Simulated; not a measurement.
# P2ZrH2O6, PBE +U: a self-consistent calculation at fixed positions

Program: an electronic-structure code (development build), plane waves with its own PAW datasets. The cell is strained, with displaced atoms. It was generated, and needn't be a real material.

## Input

Lengths are in Å, energies in eV and positions fractional. Keys for the starting density, mixing and convergence are left out.

```yaml
crystal:
  lattice:
    - [5.593579, 0.254913, 0.173512]
    - [-2.576028, 4.455011, -0.045899]
    - [0.178668, 0.048579, 5.744807]
  atoms:
    - { symbol: P, position: [0.335066, 0.677568, 0.294876] }
    - { symbol: P, position: [0.676136, 0.343927, 0.69864] }
    - { symbol: Zr, position: [0.002921, 0.004342, 0.996491] }
    - { symbol: H, position: [0.332097, 0.662614, 0.550953] }
    - { symbol: H, position: [0.660187, 0.336514, 0.442112] }
    - { symbol: O, position: [0.177947, 0.818097, 0.212767] }
    - { symbol: O, position: [0.18005, 0.356329, 0.213351] }
    - { symbol: O, position: [0.647539, 0.829333, 0.208072] }
    - { symbol: O, position: [0.825867, 0.182642, 0.785877] }
    - { symbol: O, position: [0.825927, 0.64474, 0.786148] }
    - { symbol: O, position: [0.355339, 0.176118, 0.792871] }
kpoints:
  mp_grid: { grid: [4, 4, 3], shift: [0.5, 0.5, 0.5] }
magnetization:
  spin_polarized: false
scf:
  occupations: { method: fermi_dirac }
  lower_state_search: "off"
hamiltonian:
  pseudopotentials: { kind: paw }
  xc: pbe
  hubbard:
    projectors: all-electron-ortho-atomic
    sites:
      - { species: Zr, l: d, u_eff: 3.39 }
      - { species: O, l: p, u_eff: 6.59 }
basis:
  ecutwfc: 420
```

## Result

- Free energy: -9122.6684 eV per cell, -829.3335 eV per atom (its zero depends on the PAW datasets)
- Energy extrapolated to zero smearing: -9122.6684 eV per cell
- Valence electrons: 60
- k-points at the start of the run: 24
- Spin: not polarised

Electrons near each atom are the smooth valence density's integral over a sphere (radii in Å: P 1.39, Zr 1.40, H 0.66, O 0.95). The spheres may overlap, only waves up to 11 Å⁻¹ are summed, and the values aren't ionic charges.

| Atom | Electrons |
|---|---|
| P 1 | 8.46 |
| P 2 | 8.29 |
| Zr 3 | 10.05 |
| H 4 | 0.71 |
| H 5 | 0.70 |
| O 6 | 6.07 |
| O 7 | 6.00 |
| O 8 | 5.94 |
| O 9 | 6.01 |
| O 10 | 6.08 |
| O 11 | 5.91 |

Eigenvalues of the Hubbard occupation matrices (for one spin):

- Zr 3 4d: 0.10 0.10 0.11 0.25 0.26
- O 6 2p: 0.80 0.91 0.91
- O 7 2p: 0.79 0.91 0.92
- O 8 2p: 0.77 0.91 0.92
- O 9 2p: 0.79 0.91 0.92
- O 10 2p: 0.80 0.90 0.91
- O 11 2p: 0.76 0.91 0.92

Long-wave Fourier components of the smooth valence density, as its integral over the cell times exp(-iG·r), in electrons:

| h k l | d, Å | Re | Im |
|---|---|---|---|
| 0 0 1 | 5.736 | 13.5 | 0.12 |
| 1 0 0 | 4.963 | 7.90 | -0.20 |
| 1 -1 0 | 4.569 | 6.94 | 0.03 |
| 0 1 0 | 4.567 | 7.33 | -0.14 |
| 1 0 1 | 3.873 | -4.65 | 0.24 |
| 1 -1 1 | 3.652 | 21.9 | 0.38 |
| 1 0 -1 | 3.644 | 21.6 | -0.78 |
| 0 1 1 | 3.596 | 21.6 | -0.38 |
| 0 1 -1 | 3.550 | -3.95 | -0.03 |
| 1 -1 -1 | 3.501 | -4.22 | -0.16 |
| 0 0 2 | 2.868 | -19.2 | 0.16 |
| 2 -1 0 | 2.784 | 0.52 | -0.10 |
| 1 1 0 | 2.782 | 0.39 | -0.19 |
| 1 -2 0 | 2.573 | 0.12 | 0.80 |

This state isn't known to be the ground state.
